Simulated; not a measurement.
# NiI2, r2SCAN0: a self-consistent calculation at fixed positions

Program: an electronic-structure code (development build), plane waves with its own PAW datasets. The cell is strained, with displaced atoms. It was generated, and needn't be a real material.

## Input

Lengths are in Å, energies in eV and positions fractional. Keys for the starting density, mixing and convergence are left out.

```yaml
crystal:
  lattice:
    - [3.912743, -0.013469, -0.032911]
    - [-1.968036, 3.36234, 0.029339]
    - [-2.015548, 1.150262, 6.464434]
  atoms:
    - { symbol: Ni, position: [0.993657, 0.005762, 0.998182], spin: 2.0 }
    - { symbol: I, position: [0.304406, 0.769347, 0.744955], spin: 0.0 }
    - { symbol: I, position: [0.739125, 0.219123, 0.265787], spin: 0.0 }
kpoints:
  mp_grid: { grid: [5, 5, 3], shift: [0, 0, 0] }
magnetization:
  spin_polarized: true
scf:
  occupations: { method: fermi_dirac, width: 0.1066 }
hamiltonian:
  pseudopotentials: { kind: paw }
  xc: r2scan0
basis:
  ecutwfc: 500
```

## Result

- Free energy: -20900.6313 eV per cell, -6966.8771 eV per atom (its zero depends on the PAW datasets)
- Energy extrapolated to zero smearing: -20900.6313 eV per cell
- Valence electrons: 52
- k-points at the start of the run: 38
- Spin: collinear
- Total spin moment of the cell: about 2.0 μB

Electrons near each atom are the smooth valence density's integral over a sphere (radii in Å: Ni 1.38, I 1.40). The spheres may overlap, only waves up to 11 Å⁻¹ are summed, and the values aren't ionic charges. The spin moments are the program's own, from other spheres that don't overlap.

| Atom | Electrons | Spin moment, μB |
|---|---|---|
| Ni 1 | 16.98 | 1.66 |
| I 2 | 15.17 | 0.11 |
| I 3 | 15.13 | 0.13 |

Long-wave Fourier components of the smooth valence density, as its integral over the cell times exp(-iG·r), in electrons:

| h k l | d, Å | Re | Im |
|---|---|---|---|
| 0 0 1 | 6.443 | 14.7 | 0.24 |
| 1 -1 -1 | 3.350 | 16.5 | 0.57 |
| 1 0 0 | 3.314 | 9.57 | 1.17 |
| 0 1 0 | 3.302 | 17.4 | -0.38 |
| 0 0 2 | 3.221 | -7.39 | 1.76 |
| 1 0 -1 | 3.193 | -6.66 | 2.53 |
| 1 -1 0 | 3.180 | -7.16 | 4.73 |
| 0 1 1 | 3.177 | -7.36 | -0.40 |
| 1 -1 -2 | 2.800 | 31.6 | -1.25 |
| 1 0 1 | 2.750 | 31.0 | -2.45 |
| 0 1 -1 | 2.746 | 31.0 | 0.64 |
| 1 0 -2 | 2.554 | 18.0 | -0.17 |
| 0 1 2 | 2.544 | 11.8 | -0.15 |
| 1 -1 1 | 2.526 | 12.5 | 1.05 |

This state isn't known to be the ground state.
